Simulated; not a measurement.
# Zn3Ag3F9, PBE: a self-consistent calculation at fixed positions

Program: an electronic-structure code (development build), plane waves with its own PAW datasets. The cell is a slab in vacuum. It was generated, and needn't be a real material.

## Input

Lengths are in Å, energies in eV and positions fractional. Keys for the starting density, mixing and convergence are left out.

```yaml
crystal:
  lattice:
    - [8.638098, 0.0, 0.0]
    - [-0.009944, 3.859104, 0.0]
    - [0.0, 0.0, 19.16850742]
  atoms:
    - { symbol: Zn, position: [0.394061, 0.486567, 0.38608211] }
    - { symbol: Zn, position: [0.991757, 0.504098, 0.47904907] }
    - { symbol: Zn, position: [0.598593, 0.506065, 0.5680296] }
    - { symbol: Ag, position: [0.70007, 0.979848, 0.43323908] }
    - { symbol: Ag, position: [0.297644, 0.004253, 0.52524705] }
    - { symbol: Ag, position: [0.896661, 0.004357, 0.61226913] }
    - { symbol: F, position: [0.395584, 0.014253, 0.38892566] }
    - { symbol: F, position: [0.997253, 0.013023, 0.47719531] }
    - { symbol: F, position: [0.602877, 0.002224, 0.56625415] }
    - { symbol: F, position: [0.898851, 0.504259, 0.38806872] }
    - { symbol: F, position: [0.493724, 0.487461, 0.47817014] }
    - { symbol: F, position: [0.100658, 0.473717, 0.5662647] }
    - { symbol: F, position: [0.203637, 0.516499, 0.43276223] }
    - { symbol: F, position: [0.799994, 0.508737, 0.52463998] }
    - { symbol: F, position: [0.396391, 0.509139, 0.61391789] }
kpoints:
  mp_grid: { grid: [2, 5, 1], shift: [0.5, 0.0, 0.0] }
magnetization:
  spin_polarized: false
scf:
  occupations: { method: fermi_dirac }
hamiltonian:
  pseudopotentials: { kind: paw }
  xc: pbe
basis:
  ecutwfc: 420
```

## Result

- Free energy: -40000.4569 eV per cell, -2666.6971 eV per atom (its zero depends on the PAW datasets)
- Energy extrapolated to zero smearing: -40000.4404 eV per cell
- Valence electrons: 156
- k-points at the start of the run: 5
- Spin: not polarised

Electrons near each atom are the smooth valence density's integral over a sphere (radii in Å: Zn 1.40, Ag 1.40, F 0.96). The spheres may overlap, only waves up to 11 Å⁻¹ are summed, and the values aren't ionic charges.

| Atom | Electrons |
|---|---|
| Zn 1 | 11.81 |
| Zn 2 | 12.38 |
| Zn 3 | 12.00 |
| Ag 4 | 17.69 |
| Ag 5 | 17.69 |
| Ag 6 | 17.66 |
| F 7 | 6.72 |
| F 8 | 6.74 |
| F 9 | 6.73 |
| F 10 | 6.65 |
| F 11 | 6.73 |
| F 12 | 6.66 |
| F 13 | 6.73 |
| F 14 | 6.75 |
| F 15 | 6.64 |

Long-wave Fourier components of the smooth valence density, as its integral over the cell times exp(-iG·r), in electrons:

| h k l | d, Å | Re | Im |
|---|---|---|---|
| 0 0 1 | 19.169 | -137 | 0.57 |
| 0 0 2 | 9.584 | 89.2 | -0.97 |
| 1 0 0 | 8.638 | -4.36 | 6.31 |
| 1 0 1 | 7.875 | -2.05 | 1.43 |
| 1 0 -1 | 7.875 | 8.53 | -11.6 |
| 1 0 2 | 6.417 | 6.60 | -6.40 |
| 1 0 -2 | 6.417 | -6.98 | 9.93 |
| 0 0 3 | 6.389 | -32.7 | 1.23 |
| 1 0 3 | 5.137 | -6.95 | 5.83 |
| 1 0 -3 | 5.137 | -0.92 | -0.34 |
| 0 0 4 | 4.792 | -10.6 | -1.52 |
| 2 0 0 | 4.319 | 5.21 | 22.8 |
| 2 0 1 | 4.213 | -1.10 | -11.0 |
| 2 0 -1 | 4.213 | -5.68 | -19.3 |

This state isn't known to be the ground state.
